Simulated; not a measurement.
# Mn2Rh2, r2SCAN: a self-consistent calculation at fixed positions

Program: an electronic-structure code (development build), plane waves with its own PAW datasets. The cell is a known structure type with other elements put in, then strained and with its atoms displaced. It was generated, and needn't be a real material.

## Input

Lengths are in Å, energies in eV and positions fractional. Keys for the starting density, mixing and convergence are left out.

```yaml
crystal:
  lattice:
    - [3.824792, -0.004652, -0.001111]
    - [-0.004652, 3.8488, -0.000428]
    - [-0.00105, -0.000404, 3.633762]
  atoms:
    - { symbol: Mn, position: [0.036552, 0.494392, 0.511329] }
    - { symbol: Mn, position: [0.519063, 0.974198, 0.545456] }
    - { symbol: Rh, position: [0.967041, 0.984777, 0.013598] }
    - { symbol: Rh, position: [0.543491, 0.491594, 0.998838] }
kpoints:
  mp_grid: { grid: [5, 5, 5], shift: [0.5, 0.0, 0.5] }
magnetization:
  spin_polarized: false
scf:
  occupations: { method: fermi_dirac }
  lower_state_search: "off"
hamiltonian:
  pseudopotentials: { kind: paw }
  xc: r2scan
basis:
  ecutwfc: 500
```

## Result

- Free energy: -20636.7617 eV per cell, -5159.1904 eV per atom (its zero depends on the PAW datasets)
- Energy extrapolated to zero smearing: -20636.6529 eV per cell
- Valence electrons: 64
- k-points at the start of the run: 63
- Spin: not polarised

Electrons near each atom are the smooth valence density's integral over a sphere (radii in Å: Mn 1.40, Rh 1.40). The spheres may overlap, only waves up to 11 Å⁻¹ are summed, and the values aren't ionic charges.

| Atom | Electrons |
|---|---|
| Mn 1 | 14.66 |
| Mn 2 | 14.76 |
| Rh 3 | 16.51 |
| Rh 4 | 16.50 |

Long-wave Fourier components of the smooth valence density, as its integral over the cell times exp(-iG·r), in electrons:

| h k l | d, Å | Re | Im |
|---|---|---|---|
| 0 1 0 | 3.849 | -0.19 | 2.05 |
| 1 0 0 | 3.825 | -0.02 | 4.74 |
| 0 0 1 | 3.634 | 1.90 | 3.14 |
| 1 -1 0 | 2.716 | 0.24 | 3.23 |
| 1 1 0 | 2.710 | -0.41 | 2.25 |
| 0 1 -1 | 2.643 | 0.74 | -1.85 |
| 0 1 1 | 2.642 | 0.08 | 0.35 |
| 1 0 -1 | 2.635 | -0.05 | 8.45 |
| 1 0 1 | 2.634 | -0.08 | 2.70 |
| 1 -1 -1 | 2.176 | 30.4 | -2.51 |
| 1 -1 1 | 2.175 | 29.0 | -9.14 |
| 1 1 -1 | 2.173 | 29.8 | 2.75 |
| 1 1 1 | 2.172 | 30.2 | -4.02 |
| 0 2 0 | 1.924 | 26.2 | 4.61 |

This state isn't known to be the ground state.
